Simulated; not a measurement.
# O6Ti2Hg2, r2SCAN +U: a self-consistent calculation at fixed positions

Program: an electronic-structure code (development build), plane waves with its own PAW datasets. The cell is strained, with displaced atoms. It was generated, and needn't be a real material.

## Input

Lengths are in Å, energies in eV and positions fractional. Keys for the starting density, mixing and convergence are left out.

```yaml
crystal:
  lattice:
    - [2.659037, 4.579181, 0.011527]
    - [-2.633022, 4.564161, -0.002085]
    - [-2.630216, 1.520973, 4.432517]
  atoms:
    - { symbol: O, position: [0.641659, 0.101883, 0.731027] }
    - { symbol: O, position: [0.27886, 0.839327, 0.771193] }
    - { symbol: O, position: [0.813523, 0.52835, 0.780028] }
    - { symbol: O, position: [0.727388, 0.086437, 0.264928] }
    - { symbol: O, position: [0.337555, 0.904029, 0.258241] }
    - { symbol: O, position: [0.166026, 0.4757, 0.268721] }
    - { symbol: Ti, position: [0.978573, 0.990892, 0.979028] }
    - { symbol: Ti, position: [0.50758, 0.00441, 0.502174] }
    - { symbol: Hg, position: [0.264653, 0.460049, 0.731821] }
    - { symbol: Hg, position: [0.805477, 0.417333, 0.292848] }
kpoints:
  mp_grid: { grid: [4, 5, 4], shift: [0.5, 0.5, 0.5] }
magnetization:
  spin_polarized: true
scf:
  occupations: { method: fermi_dirac }
hamiltonian:
  pseudopotentials: { kind: paw }
  xc: r2scan
  hubbard:
    projectors: all-electron-ortho-atomic
    sites: [{ species: Ti, l: d, u_eff: 5.19 }]
    double_counting: amf
basis:
  ecutwfc: 500
```

## Result

- Free energy: -36078.6657 eV per cell, -3607.8666 eV per atom (its zero depends on the PAW datasets)
- Energy extrapolated to zero smearing: -36078.6656 eV per cell
- Valence electrons: 100
- k-points at the start of the run: 40
- Spin: collinear, with every site's spin moment under 0.01 μB

Electrons near each atom are the smooth valence density's integral over a sphere (radii in Å: O 0.95, Ti 1.40, Hg 1.40). The spheres may overlap, only waves up to 11 Å⁻¹ are summed, and the values aren't ionic charges.

| Atom | Electrons |
|---|---|
| O 1 | 5.94 |
| O 2 | 5.73 |
| O 3 | 5.75 |
| O 4 | 5.85 |
| O 5 | 5.68 |
| O 6 | 5.82 |
| Ti 7 | 11.47 |
| Ti 8 | 12.88 |
| Hg 9 | 18.79 |
| Hg 10 | 18.70 |

Long-wave Fourier components of the smooth valence density, as its integral over the cell times exp(-iG·r), in electrons:

| h k l | d, Å | Re | Im |
|---|---|---|---|
| 0 0 1 | 4.438 | -6.43 | 1.61 |
| 1 0 0 | 4.348 | 0.68 | 0.61 |
| 1 1 0 | 4.321 | -0.19 | 3.25 |
| 0 1 1 | 4.317 | -2.38 | 2.05 |
| 0 1 0 | 3.773 | -4.91 | -8.90 |
| 1 1 1 | 3.772 | -6.21 | -1.39 |
| 1 0 -1 | 3.770 | -4.45 | 5.10 |
| 1 0 1 | 2.702 | 27.9 | -6.11 |
| 1 1 -1 | 2.688 | 29.7 | 1.87 |
| 0 1 2 | 2.686 | 28.0 | 3.77 |
| 2 1 0 | 2.648 | 24.5 | -1.74 |
| 1 -1 -1 | 2.646 | 22.8 | -12.6 |
| 1 2 1 | 2.635 | 21.2 | 12.5 |
| 0 1 -1 | 2.304 | 6.54 | 4.51 |

This state isn't known to be the ground state.
